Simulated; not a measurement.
# Br4Se4, r2SCAN: a self-consistent calculation at fixed positions

Program: an electronic-structure code (development build), plane waves with its own PAW datasets. The cell is strained, with displaced atoms. It was generated, and needn't be a real material.

## Input

Lengths are in Å, energies in eV and positions fractional. Keys for the starting density, mixing and convergence are left out.

```yaml
crystal:
  lattice:
    - [-14.019151, 0.017489, 0.017208]
    - [0.000945, -3.348587, 2.651548]
    - [-0.007438, 3.348079, 2.650902]
  atoms:
    - { symbol: Br, position: [0.828229, 0.942782, 0.054696] }
    - { symbol: Br, position: [0.168451, 0.06183, 0.977518] }
    - { symbol: Br, position: [0.672262, 0.434583, 0.536786] }
    - { symbol: Br, position: [0.325416, 0.556801, 0.461808] }
    - { symbol: Se, position: [0.956801, 0.18029, 0.446006] }
    - { symbol: Se, position: [0.054989, 0.457965, 0.18999] }
    - { symbol: Se, position: [0.557313, 0.682356, 0.93975] }
    - { symbol: Se, position: [0.450746, 0.956101, 0.722217] }
kpoints:
  mp_grid: { grid: [2, 4, 4], shift: [0.5, 0.0, 0.0] }
magnetization:
  spin_polarized: false
scf:
  occupations: { method: fermi_dirac }
  lower_state_search: "off"
hamiltonian:
  pseudopotentials: { kind: paw }
  xc: r2scan
basis:
  ecutwfc: 500
```

## Result

- Free energy: -33084.5310 eV per cell, -4135.5664 eV per atom (its zero depends on the PAW datasets)
- Energy extrapolated to zero smearing: -33084.5306 eV per cell
- Valence electrons: 92
- k-points at the start of the run: 16
- Spin: not polarised

Electrons near each atom are the smooth valence density's integral over a sphere (radii in Å: Br 1.40, Se 1.40). The spheres may overlap, only waves up to 11 Å⁻¹ are summed, and the values aren't ionic charges.

| Atom | Electrons |
|---|---|
| Br 1 | 5.97 |
| Br 2 | 6.05 |
| Br 3 | 6.01 |
| Br 4 | 5.97 |
| Se 5 | 14.91 |
| Se 6 | 15.00 |
| Se 7 | 14.97 |
| Se 8 | 14.91 |

Long-wave Fourier components of the smooth valence density, as its integral over the cell times exp(-iG·r), in electrons:

| h k l | d, Å | Re | Im |
|---|---|---|---|
| 1 0 0 | 14.019 | 0.49 | -0.33 |
| 2 0 0 | 7.010 | 33.5 | -3.09 |
| 3 0 0 | 4.673 | 1.61 | -0.78 |
| 0 1 0 | 4.157 | 0.15 | -0.12 |
| 0 0 1 | 4.157 | 2.18 | 0.25 |
| 1 0 1 | 3.989 | -8.91 | -31.3 |
| 1 1 0 | 3.986 | -6.54 | -27.6 |
| 1 -1 0 | 3.986 | -4.67 | 28.0 |
| 1 0 -1 | 3.981 | -7.53 | 31.2 |
| 2 0 1 | 3.581 | -5.30 | -15.6 |
| 2 1 0 | 3.576 | 5.66 | 18.7 |
| 2 -1 0 | 3.575 | -2.97 | 20.2 |
| 2 0 -1 | 3.570 | 6.70 | -18.4 |
| 4 0 0 | 3.505 | 7.50 | -1.95 |

This state isn't known to be the ground state.
